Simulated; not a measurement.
# LaSi2, r2SCAN: a self-consistent calculation at fixed positions

Program: an electronic-structure code (development build), plane waves with its own PAW datasets. The cell is a known structure type with other elements put in, at an estimated volume. It was generated, and needn't be a real material.

## Input

Lengths are in Å, energies in eV and positions fractional. Keys for the starting density, mixing and convergence are left out.

```yaml
crystal:
  lattice:
    - [4.020644, 0.0, 0.0]
    - [-2.010322, 3.481982, 0.0]
    - [0.0, 0.0, 5.43048]
  atoms:
    - { symbol: La, position: [0.0, 0.0, 0.0] }
    - { symbol: Si, position: [0.3333, 0.6667, 0.4] }
    - { symbol: Si, position: [0.6667, 0.3333, 0.6] }
kpoints:
  mp_grid: { grid: [5, 5, 4], shift: [0.0, 0.0, 0.0] }
magnetization:
  spin_polarized: false
scf:
  occupations: { method: fermi_dirac }
  lower_state_search: "off"
hamiltonian:
  pseudopotentials: { kind: paw }
  xc: r2scan
basis:
  ecutwfc: 500
```

## Result

- Free energy: -7543.7984 eV per cell, -2514.5995 eV per atom (its zero depends on the PAW datasets)
- Energy extrapolated to zero smearing: -7543.7566 eV per cell
- Valence electrons: 19
- k-points at the start of the run: 33
- Spin: not polarised

Electrons near each atom are the smooth valence density's integral over a sphere (radii in Å: La 1.40, Si 1.40). The spheres may overlap, only waves up to 11 Å⁻¹ are summed, and the values aren't ionic charges.

| Atom | Electrons |
|---|---|
| La 1 | 8.19 |
| Si 2 | 3.21 |
| Si 3 | 3.21 |

Long-wave Fourier components of the smooth valence density, as its integral over the cell times exp(-iG·r), in electrons:

| h k l | d, Å | Re | Im |
|---|---|---|---|
| 0 0 1 | 5.431 | 3.31 | 0.00 |
| 1 0 0 | 3.482 | 3.36 | 0.00 |
| 0 1 0 | 3.482 | 3.36 | 0.00 |
| 1 -1 0 | 3.482 | 3.36 | 0.00 |
| 0 1 1 | 2.931 | 5.60 | 0.00 |
| 0 1 -1 | 2.931 | 3.50 | 0.00 |
| 1 0 1 | 2.931 | 3.50 | 0.00 |
| 1 0 -1 | 2.931 | 5.60 | 0.00 |
| 1 -1 1 | 2.931 | 5.60 | 0.00 |
| 1 -1 -1 | 2.931 | 3.50 | 0.00 |
| 0 0 2 | 2.715 | 3.69 | 0.00 |
| 0 1 2 | 2.141 | 1.77 | 0.00 |
| 0 1 -2 | 2.141 | 1.99 | 0.00 |
| 1 0 2 | 2.141 | 1.99 | 0.00 |

This state isn't known to be the ground state.
